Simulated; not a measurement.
# Bi4Th2, r2SCAN: a self-consistent calculation at fixed positions

Program: an electronic-structure code (development build), plane waves with its own PAW datasets. The cell matches entry 9008341 of the Crystallography Open Database, at 0.985 times its volume per atom.

## Input

Lengths are in Å, energies in eV and positions fractional. Keys for the starting density, mixing and convergence are left out.

```yaml
crystal:
  lattice:
    - [4.46864955, 0.0, 0.0]
    - [0.0, 4.46864955, 0.0]
    - [0.0, 0.0, 9.24966685]
  atoms:
    - { symbol: Bi, position: [0.0, 0.0, 0.0] }
    - { symbol: Bi, position: [0.5, 0.5, 0.0] }
    - { symbol: Bi, position: [0.5, 0.0, 0.63] }
    - { symbol: Bi, position: [0.0, 0.5, 0.37] }
    - { symbol: Th, position: [0.5, 0.0, 0.28] }
    - { symbol: Th, position: [0.0, 0.5, 0.72] }
kpoints:
  mp_grid: { grid: [4, 4, 2], shift: [0.5, 0.5, 0.5] }
magnetization:
  spin_polarized: false
scf:
  occupations: { method: fermi_dirac }
  lower_state_search: "off"
hamiltonian:
  pseudopotentials: { kind: paw }
  xc: r2scan
basis:
  ecutwfc: 500
```

## Result

- Free energy: -76137.1790 eV per cell, -12689.5298 eV per atom (its zero depends on the PAW datasets)
- Energy extrapolated to zero smearing: -76137.1041 eV per cell
- Valence electrons: 84
- k-points at the start of the run: 3
- Spin: not polarised

Electrons near each atom are the smooth valence density's integral over a sphere (radii in Å: Bi 1.40, Th 1.40). The spheres may overlap, only waves up to 11 Å⁻¹ are summed, and the values aren't ionic charges.

| Atom | Electrons |
|---|---|
| Bi 1 | 12.97 |
| Bi 2 | 12.97 |
| Bi 3 | 13.08 |
| Bi 4 | 13.08 |
| Th 5 | 8.49 |
| Th 6 | 8.49 |

Long-wave Fourier components of the smooth valence density, as its integral over the cell times exp(-iG·r), in electrons:

| h k l | d, Å | Re | Im |
|---|---|---|---|
| 0 0 1 | 9.250 | 4.76 | 0.00 |
| 0 0 2 | 4.625 | 7.71 | 0.00 |
| 0 1 1 | 4.024 | 0.00 | 3.21 |
| 0 1 -1 | 4.024 | 0.00 | -3.21 |
| 1 0 1 | 4.024 | 0.00 | -3.21 |
| 1 0 -1 | 4.024 | 0.00 | 3.21 |
| 0 1 2 | 3.214 | 0.00 | -13.9 |
| 0 1 -2 | 3.214 | 0.00 | 13.9 |
| 1 0 2 | 3.214 | 0.00 | 13.9 |
| 1 0 -2 | 3.214 | 0.00 | -13.9 |
| 1 1 0 | 3.160 | -8.26 | 0.00 |
| 1 -1 0 | 3.160 | -8.26 | 0.00 |
| 0 0 3 | 3.083 | 33.0 | 0.00 |
| 1 1 1 | 2.990 | 28.0 | 0.00 |

This state isn't known to be the ground state.
